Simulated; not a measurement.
# H3Ge3Sr3Ga3, r2SCAN: a self-consistent calculation at fixed positions

Program: an electronic-structure code (development build), plane waves with its own PAW datasets. The cell is a slab in vacuum. It was generated, and needn't be a real material.

## Input

Lengths are in Å, energies in eV and positions fractional. Keys for the starting density, mixing and convergence are left out.

```yaml
crystal:
  lattice:
    - [4.208188, 0.0, 0.0]
    - [0.051937, 5.021441, 0.0]
    - [0.0, 0.0, 26.85075044]
  atoms:
    - { symbol: H, position: [0.768593, 0.920629, 0.31656471] }
    - { symbol: H, position: [0.297878, 0.904672, 0.45416848] }
    - { symbol: H, position: [0.802269, 0.925733, 0.59436877] }
    - { symbol: Ge, position: [0.770046, 0.443163, 0.40472159] }
    - { symbol: Ge, position: [0.315401, 0.445616, 0.54590987] }
    - { symbol: Ge, position: [0.781932, 0.432715, 0.68343529] }
    - { symbol: Sr, position: [0.237089, 0.008197, 0.362737] }
    - { symbol: Sr, position: [0.760937, 0.036115, 0.50580906] }
    - { symbol: Sr, position: [0.252334, 0.021883, 0.63959051] }
    - { symbol: Ga, position: [0.768916, 0.540357, 0.32233113] }
    - { symbol: Ga, position: [0.24768, 0.566597, 0.45468085] }
    - { symbol: Ga, position: [0.809268, 0.562246, 0.59100126] }
kpoints:
  mp_grid: { grid: [4, 4, 1], shift: [0.5, 0.0, 0.0] }
magnetization:
  spin_polarized: false
scf:
  occupations: { method: fermi_dirac }
  lower_state_search: "off"
hamiltonian:
  pseudopotentials: { kind: paw }
  xc: r2scan
efield:
  axis: 3
  dipole_correction: true
  amplitude: 0.233
basis:
  ecutwfc: 500
```

## Result

- Free energy: -34995.2482 eV per cell, -2916.2707 eV per atom (its zero depends on the PAW datasets)
- Energy extrapolated to zero smearing: -34995.1581 eV per cell
- Valence electrons: 114
- k-points at the start of the run: 8
- Spin: not polarised

Electrons near each atom are the smooth valence density's integral over a sphere (radii in Å: H 0.66, Ge 1.40, Sr 1.40, Ga 1.40). The spheres may overlap, only waves up to 11 Å⁻¹ are summed, and the values aren't ionic charges.

| Atom | Electrons |
|---|---|
| H 1 | 0.64 |
| H 2 | 0.69 |
| H 3 | 0.69 |
| Ge 4 | 13.16 |
| Ge 5 | 13.10 |
| Ge 6 | 12.67 |
| Sr 7 | 8.03 |
| Sr 8 | 8.02 |
| Sr 9 | 8.02 |
| Ga 10 | 11.96 |
| Ga 11 | 12.16 |
| Ga 12 | 12.20 |

Long-wave Fourier components of the smooth valence density, as the integral over the cell of the density times exp(-iG·r), in electrons:

| h k l | d, Å | Re | Im |
|---|---|---|---|
| 0 0 1 | 26.851 | -84.2 | 0.35 |
| 0 0 2 | 13.425 | 22.3 | 0.15 |
| 0 0 3 | 8.950 | 19.6 | -0.34 |
| 0 0 4 | 6.713 | -19.0 | -1.46 |
| 0 0 5 | 5.370 | -1.29 | 4.38 |
| 0 1 0 | 5.021 | -41.6 | -3.33 |
| 0 1 1 | 4.936 | 35.7 | 1.61 |
| 0 1 -1 | 4.936 | 24.6 | 1.85 |
| 0 1 2 | 4.703 | -11.0 | 0.24 |
| 0 1 -2 | 4.703 | -3.92 | 2.09 |
| 0 0 6 | 4.475 | 7.49 | -5.35 |
| 0 1 3 | 4.379 | -8.74 | -0.14 |
| 0 1 -3 | 4.379 | -1.76 | -3.80 |
| 1 0 0 | 4.208 | 5.41 | 16.5 |

This state isn't known to be the ground state.
